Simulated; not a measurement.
# S2Y, PBE: a self-consistent calculation at fixed positions

Program: an electronic-structure code (development build), plane waves with its own PAW datasets. The system is an isolated atom, molecule or cluster in a periodic box.

## Input

Lengths are in Å, energies in eV and positions fractional. Keys for the starting density, mixing and convergence are left out.

```yaml
crystal:
  lattice:
    - [14.172725, 0.0, 0.0]
    - [0.0, 14.172725, 0.0]
    - [0.0, 0.0, 14.172725]
  atoms:
    - { symbol: S, position: [0.5, 0.5, 0.5] }
    - { symbol: "Y", position: [0.5, 0.6616951, 0.398050244] }
    - { symbol: S, position: [0.359967801, 0.580847617, 0.296100487] }
kpoints:
  mp_grid: { grid: [1, 1, 1], shift: [0.0, 0.0, 0.0] }
magnetization:
  spin_polarized: false
scf:
  occupations: { method: fermi_dirac }
  lower_state_search: "off"
hamiltonian:
  pseudopotentials: { kind: paw }
  xc: pbe
total_charge: 1
basis:
  ecutwfc: 420
```

## Result

- Free energy: -5644.8575 eV per cell, -1881.6192 eV per atom (its zero depends on the PAW datasets)
- Energy extrapolated to zero smearing: -5644.7376 eV per cell
- Valence electrons: 22
- k-points at the start of the run: 1
- Spin: not polarised

Electrons near each atom are the smooth valence density's integral over a sphere (radii in Å: S 1.32, Y 1.40). The spheres may overlap, only waves up to 11 Å⁻¹ are summed, and the values aren't ionic charges.

| Atom | Electrons |
|---|---|
| S 1 | 4.88 |
| Y 2 | 8.69 |
| S 3 | 4.88 |

Long-wave Fourier components of the smooth valence density, as its integral over the cell times exp(-iG·r), in electrons:

| h k l | d, Å | Re | Im |
|---|---|---|---|
| 0 0 1 | 14.173 | -15.2 | -11.3 |
| 0 1 0 | 14.173 | -16.2 | 10.9 |
| 1 0 0 | 14.173 | -19.1 | -4.61 |
| 0 1 1 | 10.022 | 18.3 | 0.68 |
| 0 1 -1 | 10.022 | 3.84 | -14.7 |
| 1 0 1 | 10.022 | 9.83 | 10.3 |
| 1 0 -1 | 10.022 | 18.3 | -7.67 |
| 1 1 0 | 10.022 | 16.0 | -5.70 |
| 1 -1 0 | 10.022 | 11.6 | 13.4 |
| 1 1 1 | 8.183 | -13.4 | -2.41 |
| 1 1 -1 | 8.183 | -8.23 | 13.3 |
| 1 -1 1 | 8.183 | 0.07 | -11.4 |
| 1 -1 -1 | 8.183 | -19.2 | -3.84 |
| 0 0 2 | 7.086 | 3.35 | 11.2 |

This state isn't known to be the ground state.
